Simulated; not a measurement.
# Fe2S2, PBE +U: a self-consistent calculation at fixed positions

Program: an electronic-structure code (development build), plane waves with its own PAW datasets. The cell is a known structure type with other elements put in, at an estimated volume. It was generated, and needn't be a real material.

## Input

Lengths are in Å, energies in eV and positions fractional. Keys for the starting density, mixing and convergence are left out.

```yaml
crystal:
  lattice:
    - [5.12557691, 2.56278845, 2.56278845]
    - [2.56278845, 5.12557691, 2.56278845]
    - [2.56278845, 2.56278845, 5.12557691]
  atoms:
    - { symbol: Fe, position: [0.0, 0.0, 0.0], spin: 4.0 }
    - { symbol: Fe, position: [0.5, 0.5, 0.5], spin: -4.0 }
    - { symbol: S, position: [0.25, 0.25, 0.25] }
    - { symbol: S, position: [0.75, 0.75, 0.75] }
kpoints:
  mp_grid: { grid: [6, 6, 6], shift: [0.5, 0.5, 0.5] }
magnetization:
  spin_polarized: true
scf:
  occupations: { method: fermi_dirac, width: 0.0625 }
hamiltonian:
  pseudopotentials: { kind: paw }
  xc: pbe
  hubbard:
    sites: [{ species: Fe, l: d, u_eff: 4.31 }]
    projectors: all-electron-ortho-atomic
basis:
  ecutwfc: 420
```

## Result

- Free energy: -10763.0592 eV per cell, -2690.7648 eV per atom (its zero depends on the PAW datasets)
- Energy extrapolated to zero smearing: -10763.0592 eV per cell
- Valence electrons: 44
- k-points at the start of the run: 108 (the crystal's symmetry wasn't imposed)
- Spin: collinear
- Total spin moment of the cell: about 0.0 μB

Electrons near each atom are the smooth valence density's integral over a sphere (radii in Å: Fe 1.40, S 1.32). The spheres may overlap, only waves up to 11 Å⁻¹ are summed, and the values aren't ionic charges. The spin moments are the program's own, from other spheres that don't overlap.

| Atom | Electrons | Spin moment, μB |
|---|---|---|
| Fe 1 | 15.05 | 3.50 |
| Fe 2 | 15.05 | -3.50 |
| S 3 | 5.47 | 0.00 |
| S 4 | 5.47 | 0.00 |

Long-wave Fourier components of the smooth valence density, as the integral over the cell of the density times exp(-iG·r), in electrons:

| h k l | d, Å | Re | Im |
|---|---|---|---|
| 0 0 1 | 3.091 | 0.09 | 0.00 |
| 0 1 0 | 3.091 | -0.09 | 0.00 |
| 0 1 1 | 2.959 | 17.3 | 0.00 |
| 1 0 1 | 2.959 | 17.2 | 0.00 |
| 1 1 0 | 2.959 | 17.2 | 0.00 |
| 2 2 2 | 2.959 | 17.1 | 0.00 |
| 1 1 2 | 2.563 | 24.3 | 0.00 |
| 1 2 1 | 2.563 | 24.3 | 0.00 |
| 2 1 1 | 2.563 | 24.3 | 0.00 |
| 2 1 2 | 2.352 | -0.10 | 0.00 |
| 2 2 1 | 2.352 | 0.10 | 0.00 |
| 2 3 2 | 1.973 | -0.11 | 0.00 |
| 2 2 3 | 1.973 | 0.11 | 0.00 |
| 0 1 -1 | 1.812 | 16.2 | 0.00 |

This state isn't known to be the ground state.
